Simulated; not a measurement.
# Pb2Sb2Au4Cl2, a composed functional: a self-consistent calculation at fixed positions

Program: an electronic-structure code (development build), plane waves with its own PAW datasets. The cell is a known structure type with other elements put in, at an estimated volume. It was generated, and needn't be a real material.

## Input

Lengths are in Å, energies in eV and positions fractional. Keys for the starting density, mixing and convergence are left out.

```yaml
crystal:
  lattice:
    - [5.937838, 0.0, 0.0]
    - [2.968919, -6.488383, 0.0]
    - [0.0, 0.0, -5.773575]
  atoms:
    - { symbol: Pb, position: [0.3812, 0.2376, 0.75] }
    - { symbol: Pb, position: [0.6188, 0.7624, 0.25] }
    - { symbol: Sb, position: [0.0795, 0.841, 0.75] }
    - { symbol: Sb, position: [0.9205, 0.159, 0.25] }
    - { symbol: Au, position: [0.2183, 0.0, 0.0] }
    - { symbol: Au, position: [0.7817, 0.0, 0.5] }
    - { symbol: Au, position: [0.7817, 0.0, 0.0] }
    - { symbol: Au, position: [0.2183, 0.0, 0.5] }
    - { symbol: Cl, position: [0.7458, 0.5084, 0.75] }
    - { symbol: Cl, position: [0.2542, 0.4916, 0.25] }
kpoints:
  mp_grid: { grid: [4, 3, 3], shift: [0.5, 0.5, 0.0] }
magnetization:
  spin_polarized: false
scf:
  occupations: { method: fermi_dirac }
  lower_state_search: "off"
hamiltonian:
  pseudopotentials: { kind: paw }
  xc: { exchange: { slater: 0.65, rpbe: 0.35 }, correlation: pbe }
basis:
  ecutwfc: 420
```

## Result

- Free energy: -89723.1361 eV per cell, -8972.3136 eV per atom (its zero depends on the PAW datasets)
- Energy extrapolated to zero smearing: -89723.0724 eV per cell
- Valence electrons: 148
- k-points at the start of the run: 12
- Spin: not polarised

Electrons near each atom are the smooth valence density's integral over a sphere (radii in Å: Pb 1.40, Sb 1.40, Au 1.40, Cl 1.28). The spheres may overlap, only waves up to 11 Å⁻¹ are summed, and the values aren't ionic charges.

| Atom | Electrons |
|---|---|
| Pb 1 | 12.13 |
| Pb 2 | 12.13 |
| Sb 3 | 14.75 |
| Sb 4 | 14.75 |
| Au 5 | 18.74 |
| Au 6 | 18.74 |
| Au 7 | 18.74 |
| Au 8 | 18.74 |
| Cl 9 | 6.08 |
| Cl 10 | 6.08 |

Long-wave Fourier components of the smooth valence density, as its integral over the cell times exp(-iG·r), in electrons:

| h k l | d, Å | Re | Im |
|---|---|---|---|
| 0 1 0 | 6.488 | 71.3 | 0.00 |
| 1 0 0 | 5.399 | 17.7 | 0.00 |
| 1 1 0 | 5.399 | 17.7 | 0.00 |
| 0 1 1 | 4.313 | 0.43 | 0.00 |
| 0 1 -1 | 4.313 | -0.43 | 0.00 |
| 1 0 1 | 3.944 | 13.4 | 0.00 |
| 1 0 -1 | 3.944 | -13.4 | 0.00 |
| 1 1 1 | 3.944 | -13.4 | 0.00 |
| 1 1 -1 | 3.944 | 13.4 | 0.00 |
| 1 2 0 | 3.496 | 23.2 | 0.00 |
| 1 -1 0 | 3.496 | 23.2 | 0.00 |
| 0 2 0 | 3.244 | 33.9 | 0.00 |
| 1 2 1 | 2.991 | -36.2 | 0.00 |
| 1 2 -1 | 2.991 | 36.2 | 0.00 |

This state isn't known to be the ground state.
